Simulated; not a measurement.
# O8Ag6As2, a composed functional: a self-consistent calculation at fixed positions

Program: an electronic-structure code (development build), plane waves with its own PAW datasets. The cell matches entry 1510036 of the Crystallography Open Database, at 1.005 times its volume per atom.

## Input

Lengths are in Å, energies in eV and positions fractional. Keys for the starting density, mixing and convergence are left out.

```yaml
crystal:
  lattice:
    - [6.126666, 0.0, 0.0]
    - [0.0, 6.126666, 0.0]
    - [0.0, 0.0, 6.126666]
  atoms:
    - { symbol: O, position: [0.35, 0.35, 0.35] }
    - { symbol: O, position: [0.85, 0.15, 0.15] }
    - { symbol: O, position: [0.65, 0.65, 0.35] }
    - { symbol: O, position: [0.15, 0.85, 0.15] }
    - { symbol: O, position: [0.35, 0.65, 0.65] }
    - { symbol: O, position: [0.85, 0.85, 0.85] }
    - { symbol: O, position: [0.65, 0.35, 0.65] }
    - { symbol: O, position: [0.15, 0.15, 0.85] }
    - { symbol: Ag, position: [0.5, 0.25, 0.0] }
    - { symbol: Ag, position: [0.75, 0.0, 0.5] }
    - { symbol: Ag, position: [0.5, 0.75, 0.0] }
    - { symbol: Ag, position: [0.25, 0.0, 0.5] }
    - { symbol: Ag, position: [0.0, 0.5, 0.25] }
    - { symbol: Ag, position: [0.0, 0.5, 0.75] }
    - { symbol: As, position: [0.0, 0.0, 0.0] }
    - { symbol: As, position: [0.5, 0.5, 0.5] }
kpoints:
  mp_grid: { grid: [3, 3, 3], shift: [0.0, 0.0, 0.0] }
magnetization:
  spin_polarized: false
scf:
  occupations: { method: fermi_dirac }
  lower_state_search: "off"
hamiltonian:
  pseudopotentials: { kind: paw }
  xc: { exchange: r2scan, correlation: pbesol }
basis:
  ecutwfc: 500
```

## Result

- Free energy: -59964.5819 eV per cell, -3747.7864 eV per atom (its zero depends on the PAW datasets)
- Energy extrapolated to zero smearing: -59964.5787 eV per cell
- Valence electrons: 192
- k-points at the start of the run: 4
- Spin: not polarised

Electrons near each atom are the smooth valence density's integral over a sphere (radii in Å: O 0.95, Ag 1.40, As 1.40). The spheres may overlap, only waves up to 11 Å⁻¹ are summed, and the values aren't ionic charges.

| Atom | Electrons |
|---|---|
| O 1 | 5.92 |
| O 2 | 5.92 |
| O 3 | 5.92 |
| O 4 | 5.92 |
| O 5 | 5.92 |
| O 6 | 5.92 |
| O 7 | 5.92 |
| O 8 | 5.92 |
| Ag 9 | 17.86 |
| Ag 10 | 17.86 |
| Ag 11 | 17.86 |
| Ag 12 | 17.86 |
| Ag 13 | 17.86 |
| Ag 14 | 17.86 |
| As 15 | 18.49 |
| As 16 | 18.49 |

Long-wave Fourier components of the smooth valence density, as its integral over the cell times exp(-iG·r), in electrons:

| h k l | d, Å | Re | Im |
|---|---|---|---|
| 0 1 1 | 4.332 | 7.41 | 0.00 |
| 0 1 -1 | 4.332 | 7.41 | 0.00 |
| 1 0 1 | 4.332 | 7.41 | 0.00 |
| 1 0 -1 | 4.332 | 7.41 | 0.00 |
| 1 1 0 | 4.332 | 7.41 | 0.00 |
| 1 -1 0 | 4.332 | 7.41 | 0.00 |
| 0 0 2 | 3.063 | 34.4 | 0.00 |
| 0 2 0 | 3.063 | 34.4 | 0.00 |
| 2 0 0 | 3.063 | 34.4 | 0.00 |
| 0 1 2 | 2.740 | 47.5 | 0.00 |
| 0 1 -2 | 2.740 | 47.5 | 0.00 |
| 0 2 1 | 2.740 | -47.5 | 0.00 |
| 0 2 -1 | 2.740 | -47.5 | 0.00 |
| 1 0 2 | 2.740 | -47.5 | 0.00 |

This state isn't known to be the ground state.
